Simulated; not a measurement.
# Sc4Sb2, a composed functional: a self-consistent calculation at fixed positions

Program: an electronic-structure code (development build), plane waves with its own PAW datasets. The cell matches entry 8100587 of the Crystallography Open Database, at 1.023 times its volume per atom.

## Input

Lengths are in Å, energies in eV and positions fractional. Keys for the starting density, mixing and convergence are left out.

```yaml
crystal:
  lattice:
    - [4.243541, 0.0, 0.0]
    - [0.0, 4.243541, 0.0]
    - [0.0, 0.0, 7.874384]
  atoms:
    - { symbol: Sc, position: [0.75, 0.25, 0.0] }
    - { symbol: Sc, position: [0.25, 0.75, 0.0] }
    - { symbol: Sc, position: [0.25, 0.25, 0.3452] }
    - { symbol: Sc, position: [0.75, 0.75, 0.6548] }
    - { symbol: Sb, position: [0.25, 0.25, 0.71946] }
    - { symbol: Sb, position: [0.75, 0.75, 0.28054] }
kpoints:
  mp_grid: { grid: [3, 3, 1], shift: [0, 0, 0] }
magnetization:
  spin_polarized: false
scf:
  occupations: { method: fermi_dirac, width: 0.0251 }
hamiltonian:
  pseudopotentials: { kind: paw }
  xc:
    exchange: hjs_pbesol
    correlation: pbesol
    exx: { coeff: 0.35, omega: 0.25 }
basis:
  ecutwfc: 420
```

## Result

The hybrid ran on the mesh above. Its free energy and density were then corrected to a 4×4×3 mesh, by adding the change that a PBEsol run showed between the two meshes.

- Free energy: -21377.9641 eV per cell, -3562.9940 eV per atom (its zero depends on the PAW datasets)
- Valence electrons: 74
- k-points at the start of the run: 3
- Spin: not polarised

Electrons near each atom are the smooth valence density's integral over a sphere (radii in Å: Sc 1.40, Sb 1.40). The spheres may overlap, only waves up to 11 Å⁻¹ are summed, and the values aren't ionic charges.

| Atom | Electrons |
|---|---|
| Sc 1 | 9.49 |
| Sc 2 | 9.49 |
| Sc 3 | 9.34 |
| Sc 4 | 9.34 |
| Sb 5 | 13.33 |
| Sb 6 | 13.33 |

Long-wave Fourier components of the smooth valence density, as its integral over the cell times exp(-iG·r), in electrons:

| h k l | d, Å | Re | Im |
|---|---|---|---|
| 0 0 1 | 7.874 | 3.52 | 0.00 |
| 0 0 2 | 3.937 | -10.3 | 0.00 |
| 0 1 1 | 3.736 | 8.32 | 0.00 |
| 0 1 -1 | 3.736 | -8.32 | 0.00 |
| 1 0 1 | 3.736 | 8.32 | 0.00 |
| 1 0 -1 | 3.736 | -8.32 | 0.00 |
| 1 1 0 | 3.001 | -18.0 | 0.00 |
| 1 -1 0 | 3.001 | 18.0 | 0.00 |
| 0 1 2 | 2.886 | 4.49 | 0.00 |
| 0 1 -2 | 2.886 | -4.49 | 0.00 |
| 1 0 2 | 2.886 | 4.49 | 0.00 |
| 1 0 -2 | 2.886 | -4.49 | 0.00 |
| 1 1 1 | 2.804 | 21.4 | 0.00 |
| 1 1 -1 | 2.804 | 21.4 | 0.00 |

This state isn't known to be the ground state.
